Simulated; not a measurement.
# Au4Br12Cs4, a composed functional: a self-consistent calculation at fixed positions

Program: an electronic-structure code (development build), plane waves with its own PAW datasets. The cell is strained, with displaced atoms. It was generated, and needn't be a real material.

## Input

Lengths are in Å, energies in eV and positions fractional. Keys for the starting density, mixing and convergence are left out.

```yaml
crystal:
  lattice:
    - [-3.84366, 11.564299, 5.600273]
    - [7.962045, 0.097456, -0.012108]
    - [4.038573, 3.935556, -5.632836]
  atoms:
    - { symbol: Au, position: [0.001514, 0.986369, 0.020961] }
    - { symbol: Au, position: [0.486567, 0.001316, 0.507197] }
    - { symbol: Au, position: [0.231451, 0.48949, 0.272461] }
    - { symbol: Au, position: [0.738898, 0.511353, 0.742017] }
    - { symbol: Br, position: [0.105664, 0.210325, 0.126012] }
    - { symbol: Br, position: [0.604997, 0.231637, 0.6244] }
    - { symbol: Br, position: [0.121506, 0.76649, 0.116256] }
    - { symbol: Br, position: [0.591759, 0.775786, 0.621797] }
    - { symbol: Br, position: [0.393582, 0.801452, 0.328964] }
    - { symbol: Br, position: [0.891482, 0.794854, 0.896595] }
    - { symbol: Br, position: [0.401192, 0.253623, 0.35221] }
    - { symbol: Br, position: [0.872833, 0.227504, 0.902402] }
    - { symbol: Br, position: [0.355135, 0.679575, 0.949446] }
    - { symbol: Br, position: [0.854635, 0.710212, 0.438448] }
    - { symbol: Br, position: [0.127201, 0.291779, 0.567091] }
    - { symbol: Br, position: [0.635081, 0.281394, 0.06045] }
    - { symbol: Cs, position: [0.39638, 0.237573, 0.891137] }
    - { symbol: Cs, position: [0.887013, 0.253923, 0.386649] }
    - { symbol: Cs, position: [0.126815, 0.749595, 0.59945] }
    - { symbol: Cs, position: [0.616858, 0.72877, 0.147093] }
kpoints:
  mp_grid: { grid: [2, 3, 3], shift: [0.0, 0.0, 0.0] }
magnetization:
  spin_polarized: false
scf:
  occupations: { method: fermi_dirac }
  lower_state_search: "off"
hamiltonian:
  pseudopotentials: { kind: paw }
  xc: { exchange: r2scan, correlation: pbe }
basis:
  ecutwfc: 500
```

## Result

- Free energy: -108917.5652 eV per cell, -5445.8783 eV per atom (its zero depends on the PAW datasets)
- Energy extrapolated to zero smearing: -108917.5533 eV per cell
- Valence electrons: 196
- k-points at the start of the run: 10
- Spin: not polarised

Electrons near each atom are the smooth valence density's integral over a sphere (radii in Å: Au 1.40, Br 1.40, Cs 1.40). The spheres may overlap, only waves up to 11 Å⁻¹ are summed, and the values aren't ionic charges.

| Atom | Electrons |
|---|---|
| Au 1 | 17.83 |
| Au 2 | 17.85 |
| Au 3 | 17.92 |
| Au 4 | 17.88 |
| Br 5 | 6.16 |
| Br 6 | 6.06 |
| Br 7 | 6.12 |
| Br 8 | 6.18 |
| Br 9 | 6.06 |
| Br 10 | 6.17 |
| Br 11 | 6.21 |
| Br 12 | 6.04 |
| Br 13 | 6.13 |
| Br 14 | 6.22 |
| Br 15 | 6.35 |
| Br 16 | 6.22 |
| Cs 17 | 6.70 |
| Cs 18 | 6.68 |
| Cs 19 | 6.68 |
| Cs 20 | 6.69 |

Long-wave Fourier components of the smooth valence density, as its integral over the cell times exp(-iG·r), in electrons:

| h k l | d, Å | Re | Im |
|---|---|---|---|
| 1 0 0 | 12.733 | -1.15 | -1.39 |
| 0 1 1 | 6.825 | 3.75 | -0.71 |
| 0 0 1 | 6.756 | -1.07 | -5.96 |
| 1 -1 0 | 6.691 | 0.53 | -3.08 |
| 1 -1 -1 | 6.505 | 1.36 | -1.51 |
| 0 1 0 | 6.486 | 0.56 | 0.51 |
| 1 0 1 | 6.391 | -6.05 | -3.32 |
| 2 0 0 | 6.366 | 9.52 | -3.99 |
| 1 1 1 | 5.622 | 63.4 | 3.78 |
| 1 0 -1 | 5.619 | 62.9 | 6.91 |
| 2 -1 0 | 5.485 | 62.0 | 11.2 |
| 1 1 0 | 5.162 | 0.11 | 0.15 |
| 2 -1 -1 | 5.121 | -1.91 | -5.02 |
| 2 0 1 | 5.039 | 1.34 | -0.59 |

This state isn't known to be the ground state.
